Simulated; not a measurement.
# O4BGeLi, r2SCAN: a self-consistent calculation at fixed positions

Program: an electronic-structure code (development build), plane waves with its own PAW datasets. The cell is a crystal's, with a point defect. It was generated, and needn't be a real material.

## Input

Lengths are in Å, energies in eV and positions fractional. Keys for the starting density, mixing and convergence are left out.

```yaml
crystal:
  lattice:
    - [0.031671, 4.404452, 0.000204]
    - [4.44238, 0.031671, 0.011237]
    - [2.228413, 2.217905, -3.391481]
  atoms:
    - { symbol: O, position: [0.753774, 0.256717, 0.496189] }
    - { symbol: B, position: [0.413073, 0.284588, 0.729656] }
    - { symbol: O, position: [0.69752, 0.178645, 0.238454] }
    - { symbol: O, position: [0.845535, 0.964052, 0.739457] }
    - { symbol: O, position: [0.046918, 0.593092, 0.248777] }
    - { symbol: Ge, position: [0.010632, 0.005928, 0.004947] }
    - { symbol: Li, position: [0.48546, 0.508914, 0.012141] }
kpoints:
  mp_grid: { grid: [5, 5, 5], shift: [0.0, 0.0, 0.5] }
magnetization:
  spin_polarized: false
scf:
  occupations: { method: gaussian, width: 0.0304 }
  lower_state_search: "off"
hamiltonian:
  pseudopotentials: { kind: paw }
  xc: r2scan
basis:
  ecutwfc: 500
```

## Result

- Free energy: -6922.3944 eV per cell, -988.9135 eV per atom (its zero depends on the PAW datasets)
- Energy extrapolated to zero smearing: -6922.3941 eV per cell
- Valence electrons: 44
- k-points at the start of the run: 63
- Spin: not polarised

Electrons near each atom are the smooth valence density's integral over a sphere (radii in Å: O 0.95, B 1.15, Ge 1.40, Li 1.40). The spheres may overlap, only waves up to 11 Å⁻¹ are summed, and the values aren't ionic charges.

| Atom | Electrons |
|---|---|
| O 1 | 6.04 |
| B 2 | 4.07 |
| O 3 | 5.85 |
| O 4 | 5.83 |
| O 5 | 5.90 |
| Ge 6 | 15.42 |
| Li 7 | 3.93 |

Long-wave Fourier components of the smooth valence density, as the integral over the cell of the density times exp(-iG·r), in electrons:

| h k l | d, Å | Re | Im |
|---|---|---|---|
| 0 1 0 | 3.727 | 10.7 | -7.33 |
| 0 1 1 | 3.709 | 7.39 | 10.1 |
| 1 0 0 | 3.696 | 12.8 | 9.68 |
| 1 0 1 | 3.696 | 8.52 | -7.31 |
| 0 0 1 | 3.397 | 7.77 | -3.49 |
| 1 1 1 | 3.150 | 8.72 | -0.72 |
| 1 -1 0 | 3.105 | 3.06 | 1.06 |
| 1 1 0 | 2.314 | 14.2 | 8.36 |
| 1 1 2 | 2.306 | 12.8 | -11.5 |
| 1 -1 1 | 2.296 | 10.2 | 10.1 |
| 1 -1 -1 | 2.288 | 14.9 | -10.0 |
| 0 2 1 | 2.221 | 4.70 | 1.49 |
| 2 0 1 | 2.202 | 4.52 | -2.81 |
| 0 1 -1 | 2.022 | 6.98 | -1.61 |

This state isn't known to be the ground state.
